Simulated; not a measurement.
# Ti2O4, a composed functional: a self-consistent calculation at fixed positions

Program: an electronic-structure code (development build), plane waves with its own PAW datasets. The cell is strained, with displaced atoms. It was generated, and needn't be a real material.

## Input

Lengths are in Å, energies in eV and positions fractional. Keys for the starting density, mixing and convergence are left out.

```yaml
crystal:
  lattice:
    - [-1.82066892, 1.86294807, 4.69565929]
    - [1.8721332, -1.86271956, 4.71602429]
    - [1.82272437, 1.86477502, -4.69556846]
  atoms:
    - { symbol: Ti, position: [0.9760937, 0.99656631, 0.97179099], spin: 1.0 }
    - { symbol: Ti, position: [0.73123266, 0.23916135, 0.46302923], spin: 1.0 }
    - { symbol: O, position: [0.15119792, 0.14345269, 0.97535356] }
    - { symbol: O, position: [0.93527477, 0.42495559, 0.51523334] }
    - { symbol: O, position: [0.56916945, 0.0779281, 0.4856466] }
    - { symbol: O, position: [0.78168994, 0.83061259, 0.9814846] }
kpoints:
  mp_grid: { grid: [3, 3, 4], shift: [0, 0, 0] }
magnetization:
  spin_polarized: true
scf:
  occupations: { method: fermi_dirac }
hamiltonian:
  pseudopotentials: { kind: paw }
  xc:
    exchange: pbe
    correlation: pbe
    exx: { coeff: 0.22, omega: 0.302 }
basis:
  ecutwfc: 420
```

## Result

The hybrid ran on the mesh above. Its free energy and density were then corrected to a 5×5×7 mesh, by adding the change that a PBE run showed between the two meshes.

- Free energy: -7267.3752 eV per cell, -1211.2292 eV per atom (its zero depends on the PAW datasets)
- Valence electrons: 48
- k-points at the start of the run: 19
- Spin: collinear, with every site's spin moment under 0.01 μB

Electrons near each atom are the smooth valence density's integral over a sphere (radii in Å: Ti 1.40, O 0.95). The spheres may overlap, only waves up to 11 Å⁻¹ are summed, and the values aren't ionic charges.

| Atom | Electrons |
|---|---|
| Ti 1 | 13.80 |
| Ti 2 | 13.86 |
| O 3 | 6.20 |
| O 4 | 6.07 |
| O 5 | 6.05 |
| O 6 | 5.99 |

Long-wave Fourier components of the smooth valence density, as its integral over the cell times exp(-iG·r), in electrons:

| h k l | d, Å | Re | Im |
|---|---|---|---|
| 1 1 -1 | 4.706 | -0.04 | -0.70 |
| 1 0 0 | 3.466 | 10.8 | 13.9 |
| 0 1 -1 | 3.466 | 14.4 | 11.7 |
| 0 1 0 | 3.452 | 13.9 | -11.7 |
| 1 0 -1 | 3.426 | 10.6 | -12.5 |
| 0 0 1 | 2.626 | 0.03 | 0.82 |
| 1 -1 0 | 2.623 | -0.24 | 1.63 |
| 1 2 -1 | 2.404 | -1.96 | -3.53 |
| 2 1 -1 | 2.400 | -0.58 | -0.12 |
| 1 2 -2 | 2.400 | -2.90 | 0.24 |
| 2 1 -2 | 2.378 | -0.74 | -3.80 |
| 2 2 -2 | 2.353 | 5.61 | -1.34 |
| 1 1 0 | 2.300 | 2.81 | 0.99 |
| 0 2 -1 | 2.299 | 4.70 | -1.34 |

This state isn't known to be the ground state.
